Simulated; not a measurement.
# Ba2PdO6Fe, a composed functional: a self-consistent calculation at fixed positions

Program: an electronic-structure code (development build), plane waves with its own PAW datasets. The cell is a known structure type with other elements put in, then strained and with its atoms displaced. It was generated, and needn't be a real material.

## Input

Lengths are in Å, energies in eV and positions fractional. Keys for the starting density, mixing and convergence are left out.

```yaml
crystal:
  lattice:
    - [-0.052745, 3.977345, 3.854697]
    - [4.004419, -0.112816, 3.914768]
    - [4.071466, 4.104462, -0.179862]
  atoms:
    - { symbol: Ba, position: [0.246292, 0.264058, 0.25467] }
    - { symbol: Ba, position: [0.738895, 0.748662, 0.757463] }
    - { symbol: Pd, position: [0.991738, 0.016187, 0.988524] }
    - { symbol: O, position: [0.771394, 0.222642, 0.231503] }
    - { symbol: O, position: [0.216935, 0.765391, 0.214603] }
    - { symbol: O, position: [0.228639, 0.767942, 0.772632] }
    - { symbol: O, position: [0.787343, 0.242607, 0.758526] }
    - { symbol: O, position: [0.230556, 0.253017, 0.755577] }
    - { symbol: O, position: [0.772782, 0.770855, 0.229006] }
    - { symbol: Fe, position: [0.505225, 0.491192, 0.491245] }
kpoints:
  mp_grid: { grid: [4, 4, 4], shift: [0.0, 0.0, 0.0] }
magnetization:
  spin_polarized: false
scf:
  occupations: { method: fermi_dirac }
  lower_state_search: "off"
hamiltonian:
  pseudopotentials: { kind: paw }
  xc:
    exchange: { pbe: { weight: 1.0, kappa: 0.96, mu: 0.1197 } }
    correlation: pbe
basis:
  ecutwfc: 420
```

## Result

- Free energy: -26390.0770 eV per cell, -2639.0077 eV per atom (its zero depends on the PAW datasets)
- Energy extrapolated to zero smearing: -26389.8449 eV per cell
- Valence electrons: 90
- k-points at the start of the run: 36
- Spin: not polarised

Electrons near each atom are the smooth valence density's integral over a sphere (radii in Å: Ba 1.40, Pd 1.40, O 0.95, Fe 1.40). The spheres may overlap, only waves up to 11 Å⁻¹ are summed, and the values aren't ionic charges.

| Atom | Electrons |
|---|---|
| Ba 1 | 7.41 |
| Ba 2 | 7.40 |
| Pd 3 | 19.20 |
| O 4 | 5.66 |
| O 5 | 5.63 |
| O 6 | 5.62 |
| O 7 | 5.69 |
| O 8 | 5.63 |
| O 9 | 5.63 |
| Fe 10 | 15.26 |

Long-wave Fourier components of the smooth valence density, as its integral over the cell times exp(-iG·r), in electrons:

| h k l | d, Å | Re | Im |
|---|---|---|---|
| 0 0 1 | 4.814 | 4.90 | 0.45 |
| 0 1 0 | 4.708 | 3.23 | -2.17 |
| 1 0 0 | 4.616 | 5.87 | 1.09 |
| 1 1 1 | 4.535 | 7.32 | -0.61 |
| 1 0 1 | 4.092 | 26.7 | 1.45 |
| 0 1 1 | 4.063 | 26.4 | 2.04 |
| 1 1 0 | 3.968 | 26.2 | 0.33 |
| 0 1 -1 | 2.937 | 20.2 | 0.47 |
| 1 1 2 | 2.886 | 20.5 | 1.10 |
| 1 0 -1 | 2.882 | 20.0 | -1.12 |
| 1 -1 0 | 2.880 | 20.0 | 1.97 |
| 1 2 1 | 2.798 | 19.1 | 0.91 |
| 2 1 1 | 2.768 | 19.9 | 1.66 |
| 1 0 2 | 2.509 | -2.98 | 0.53 |

This state isn't known to be the ground state.
